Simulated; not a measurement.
# Ag4Fe4S8, a composed functional: a self-consistent calculation at fixed positions

Program: an electronic-structure code (development build), plane waves with its own PAW datasets. The cell is a known structure type with other elements put in, then strained and with its atoms displaced. It was generated, and needn't be a real material.

## Input

Lengths are in Å, energies in eV and positions fractional. Keys for the starting density, mixing and convergence are left out.

```yaml
crystal:
  lattice:
    - [5.447215, -0.003178, -0.003586]
    - [-0.003178, 5.43765, 0.004888]
    - [-0.007165, 0.009767, 10.883095]
  atoms:
    - { symbol: Ag, position: [0.995037, 0.984432, 0.005719] }
    - { symbol: Ag, position: [0.958154, 0.032722, 0.51425] }
    - { symbol: Ag, position: [0.998309, 0.960702, 0.238164] }
    - { symbol: Ag, position: [0.049833, 0.970893, 0.756522] }
    - { symbol: Fe, position: [0.992622, 0.490933, 0.002259] }
    - { symbol: Fe, position: [0.528086, 0.996556, 0.987463] }
    - { symbol: Fe, position: [0.963663, 0.467316, 0.518717] }
    - { symbol: Fe, position: [0.475885, 0.998484, 0.486822] }
    - { symbol: S, position: [0.340124, 0.261786, 0.133099] }
    - { symbol: S, position: [0.261234, 0.78626, 0.873961] }
    - { symbol: S, position: [0.754587, 0.721607, 0.117186] }
    - { symbol: S, position: [0.742325, 0.228947, 0.862991] }
    - { symbol: S, position: [0.267585, 0.756721, 0.365864] }
    - { symbol: S, position: [0.225531, 0.299732, 0.618897] }
    - { symbol: S, position: [0.759666, 0.237283, 0.372254] }
    - { symbol: S, position: [0.743224, 0.779524, 0.633065] }
kpoints:
  mp_grid: { grid: [4, 4, 2], shift: [0.5, 0.0, 0.0] }
magnetization:
  spin_polarized: false
scf:
  occupations: { method: fermi_dirac }
  lower_state_search: "off"
hamiltonian:
  pseudopotentials: { kind: paw }
  xc: { exchange: { slater: 0.19, rpbe: 0.81 }, correlation: lyp }
basis:
  ecutwfc: 420
```

## Result

- Free energy: -55272.5756 eV per cell, -3454.5360 eV per atom (its zero depends on the PAW datasets)
- Energy extrapolated to zero smearing: -55272.2197 eV per cell
- Valence electrons: 188
- k-points at the start of the run: 16
- Spin: not polarised

Electrons near each atom are the smooth valence density's integral over a sphere (radii in Å: Ag 1.40, Fe 1.40, S 1.32). The spheres may overlap, only waves up to 11 Å⁻¹ are summed, and the values aren't ionic charges.

| Atom | Electrons |
|---|---|
| Ag 1 | 18.59 |
| Ag 2 | 18.76 |
| Ag 3 | 18.38 |
| Ag 4 | 18.70 |
| Fe 5 | 15.47 |
| Fe 6 | 15.87 |
| Fe 7 | 15.97 |
| Fe 8 | 15.61 |
| S 9 | 5.13 |
| S 10 | 5.91 |
| S 11 | 5.56 |
| S 12 | 5.38 |
| S 13 | 5.35 |
| S 14 | 5.56 |
| S 15 | 5.52 |
| S 16 | 5.48 |

Long-wave Fourier components of the smooth valence density, as its integral over the cell times exp(-iG·r), in electrons:

| h k l | d, Å | Re | Im |
|---|---|---|---|
| 0 0 1 | 10.883 | 2.29 | 2.58 |
| 1 0 0 | 5.447 | 61.9 | 4.89 |
| 0 0 2 | 5.441 | 54.3 | -4.36 |
| 0 1 0 | 5.438 | 65.4 | 2.02 |
| 1 0 -1 | 4.874 | -2.70 | -4.38 |
| 1 0 1 | 4.869 | 4.33 | 2.12 |
| 0 1 1 | 4.868 | 3.44 | 8.88 |
| 0 1 -1 | 4.861 | 0.86 | 7.31 |
| 1 0 -2 | 3.852 | -1.93 | 23.3 |
| 1 -1 0 | 3.851 | 2.73 | -3.70 |
| 0 1 2 | 3.850 | -0.57 | -4.27 |
| 1 0 2 | 3.847 | 2.80 | 0.87 |
| 1 1 0 | 3.846 | 8.42 | -0.46 |
| 0 1 -2 | 3.843 | 0.95 | -16.3 |

This state isn't known to be the ground state.
